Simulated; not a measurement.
# HSnGaCa, r2SCAN with spin-orbit coupling: a self-consistent calculation at fixed positions

Program: an electronic-structure code (development build), plane waves with its own PAW datasets. The cell is strained, with displaced atoms. It was generated, and needn't be a real material.

## Input

Lengths are in Å, energies in eV and positions fractional. Keys for the starting density, mixing and convergence are left out.

```yaml
crystal:
  lattice:
    - [2.223961, 3.818847, 0.007697]
    - [-2.256833, 3.837826, -0.016466]
    - [0.027374, -0.005735, 5.076442]
  atoms:
    - { symbol: H, position: [0.673886, 0.618606, 0.936934] }
    - { symbol: Sn, position: [0.343808, 0.319488, 0.442437] }
    - { symbol: Ga, position: [0.645189, 0.664902, 0.578503] }
    - { symbol: Ca, position: [0.972487, 0.98602, 0.957817] }
kpoints:
  mp_grid: { grid: [5, 5, 4], shift: [0.0, 0.0, 0.0] }
magnetization:
  noncollinear: true
  spin_orbit: true
scf:
  occupations: { method: fermi_dirac }
hamiltonian:
  pseudopotentials: { kind: paw_fr }
  xc: r2scan
basis:
  ecutwfc: 500
```

## Result

- Free energy: -11654.8879 eV per cell, -2913.7220 eV per atom (its zero depends on the PAW datasets)
- Energy extrapolated to zero smearing: -11654.8847 eV per cell
- Valence electrons: 38
- k-points at the start of the run: 51
- Spin: spinor wavefunctions, with every site's spin moment under 0.01 μB

Electrons near each atom are the smooth valence density's integral over a sphere (radii in Å: H 0.66, Sn 1.40, Ga 1.40, Ca 1.40). The spheres may overlap, only waves up to 11 Å⁻¹ are summed, and the values aren't ionic charges.

| Atom | Electrons |
|---|---|
| H 1 | 0.64 |
| Sn 2 | 12.38 |
| Ga 3 | 12.14 |
| Ca 4 | 8.32 |

Long-wave Fourier components of the smooth valence density, as its integral over the cell times exp(-iG·r), in electrons:

| h k l | d, Å | Re | Im |
|---|---|---|---|
| 0 0 1 | 5.076 | -12.2 | 3.66 |
| 0 1 0 | 3.881 | -3.47 | 0.95 |
| 1 0 0 | 3.853 | -5.66 | 1.76 |
| 1 1 0 | 3.828 | -2.78 | -0.15 |
| 0 1 -1 | 3.099 | 19.3 | 0.70 |
| 1 0 1 | 3.081 | 7.93 | 1.96 |
| 0 1 1 | 3.068 | 5.55 | 1.31 |
| 1 1 -1 | 3.060 | 5.60 | 0.34 |
| 1 0 -1 | 3.057 | 20.7 | 1.25 |
| 1 1 1 | 3.053 | 18.5 | 2.95 |
| 0 0 2 | 2.538 | 14.3 | 0.54 |
| 1 -1 0 | 2.240 | 18.0 | 0.19 |
| 1 2 0 | 2.226 | 17.6 | 3.51 |
| 2 1 0 | 2.209 | 17.3 | 3.63 |

This state isn't known to be the ground state.
